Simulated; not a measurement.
# Ce2BiC2, PBE: a self-consistent calculation at fixed positions

Program: an electronic-structure code (development build), plane waves with its own PAW datasets. The cell is a known structure type with other elements put in, then strained and with its atoms displaced. It was generated, and needn't be a real material.

## Input

Lengths are in Å, energies in eV and positions fractional. Keys for the starting density, mixing and convergence are left out.

```yaml
crystal:
  lattice:
    - [-0.004117, 3.908333, -0.000481]
    - [3.980195, -0.004117, 0.006589]
    - [1.976821, 1.952926, -6.75015]
  atoms:
    - { symbol: Ce, position: [0.358401, 0.362535, 0.313703] }
    - { symbol: Ce, position: [0.645363, 0.634853, 0.697342] }
    - { symbol: Bi, position: [0.014899, 0.990444, 0.995831] }
    - { symbol: C, position: [0.241221, 0.76815, 0.496712] }
    - { symbol: C, position: [0.75361, 0.26291, 0.499816] }
kpoints:
  mp_grid: { grid: [5, 5, 3], shift: [0.5, 0.5, 0.0] }
magnetization:
  spin_polarized: false
scf:
  occupations: { method: methfessel_paxton, width: 0.0119 }
  lower_state_search: "off"
hamiltonian:
  pseudopotentials: { kind: paw }
  xc: pbe
basis:
  ecutwfc: 420
```

## Result

- Free energy: -26049.0189 eV per cell, -5209.8038 eV per atom (its zero depends on the PAW datasets)
- Energy extrapolated to zero smearing: -26049.0189 eV per cell
- Valence electrons: 47
- k-points at the start of the run: 38
- Spin: not polarised

Electrons near each atom are the smooth valence density's integral over a sphere (radii in Å: Ce 1.40, Bi 1.40, C 1.06). The spheres may overlap, only waves up to 11 Å⁻¹ are summed, and the values aren't ionic charges.

| Atom | Electrons |
|---|---|
| Ce 1 | 9.61 |
| Ce 2 | 9.54 |
| Bi 3 | 12.90 |
| C 4 | 3.64 |
| C 5 | 3.66 |

Long-wave Fourier components of the smooth valence density, as its integral over the cell times exp(-iG·r), in electrons:

| h k l | d, Å | Re | Im |
|---|---|---|---|
| 0 0 1 | 6.753 | -1.40 | 0.50 |
| 0 1 0 | 3.821 | 1.57 | 0.51 |
| 0 1 1 | 3.814 | 3.86 | 1.03 |
| 1 0 1 | 3.755 | 3.11 | -0.37 |
| 1 0 0 | 3.754 | 2.19 | -0.83 |
| 0 0 2 | 3.377 | 6.12 | 1.16 |
| 0 1 -1 | 2.987 | 16.2 | 0.66 |
| 0 1 2 | 2.977 | 16.7 | 0.34 |
| 1 0 2 | 2.952 | 16.7 | -1.03 |
| 1 0 -1 | 2.951 | 16.0 | -0.74 |
| 1 -1 0 | 2.792 | 10.8 | -1.78 |
| 1 1 1 | 2.786 | 10.7 | -0.04 |
| 1 -1 1 | 2.582 | 8.24 | -0.21 |
| 1 -1 -1 | 2.578 | 7.60 | -0.79 |

This state isn't known to be the ground state.
